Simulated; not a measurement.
# Se2Sc2, a composed functional: a self-consistent calculation at fixed positions

Program: an electronic-structure code (development build), plane waves with its own PAW datasets. The cell is a known structure type with other elements put in, at an estimated volume, with no exact symmetry. It was generated, and needn't be a real material.

## Input

Lengths are in Å, energies in eV and positions fractional. Keys for the starting density, mixing and convergence are left out.

```yaml
crystal:
  lattice:
    - [-2.63298334, -0.01231017, 2.63244348]
    - [2.61335022, 0.0460314, 2.61281036]
    - [0.05834256, 5.3874149, 0.03372123]
  atoms:
    - { symbol: Se, position: [0.006111, 0.049319, 0.488953] }
    - { symbol: Se, position: [0.518021, 0.578345, 0.982673] }
    - { symbol: Sc, position: [0.96267, 0.030972, 0.023198] }
    - { symbol: Sc, position: [0.532024, 0.494937, 0.492246] }
kpoints:
  mp_grid: { grid: [5, 5, 4], shift: [0.0, 0.0, 0.0] }
magnetization:
  spin_polarized: false
scf:
  occupations: { method: fermi_dirac }
  lower_state_search: "off"
hamiltonian:
  pseudopotentials: { kind: paw }
  xc: { exchange: r2scan, correlation: pbesol }
basis:
  ecutwfc: 500
```

## Result

- Free energy: -15262.8718 eV per cell, -3815.7180 eV per atom (its zero depends on the PAW datasets)
- Energy extrapolated to zero smearing: -15262.8382 eV per cell
- Valence electrons: 54
- k-points at the start of the run: 51
- Spin: not polarised

Electrons near each atom are the smooth valence density's integral over a sphere (radii in Å: Se 1.40, Sc 1.40). The spheres may overlap, only waves up to 11 Å⁻¹ are summed, and the values aren't ionic charges.

| Atom | Electrons |
|---|---|
| Se 1 | 15.54 |
| Se 2 | 15.52 |
| Sc 3 | 9.82 |
| Sc 4 | 9.79 |

Long-wave Fourier components of the smooth valence density, as the integral over the cell of the density times exp(-iG·r), in electrons:

| h k l | d, Å | Re | Im |
|---|---|---|---|
| 0 0 1 | 5.386 | -0.13 | -1.20 |
| 1 0 0 | 3.723 | 0.02 | 4.20 |
| 0 1 0 | 3.695 | 0.75 | 0.38 |
| 0 1 1 | 3.082 | -8.61 | 5.23 |
| 1 0 -1 | 3.072 | -9.68 | 4.50 |
| 1 0 1 | 3.053 | -9.41 | -0.71 |
| 0 1 -1 | 3.012 | -6.53 | 9.96 |
| 0 0 2 | 2.693 | 31.2 | 2.48 |
| 1 -1 0 | 2.623 | 29.3 | 7.37 |
| 1 1 0 | 2.622 | 28.6 | -9.74 |
| 1 -1 -1 | 2.379 | -0.74 | 4.80 |
| 1 1 1 | 2.370 | -0.78 | -1.78 |
| 1 1 -1 | 2.346 | -1.41 | -0.23 |
| 1 -1 1 | 2.338 | -0.63 | 3.49 |

This state isn't known to be the ground state.
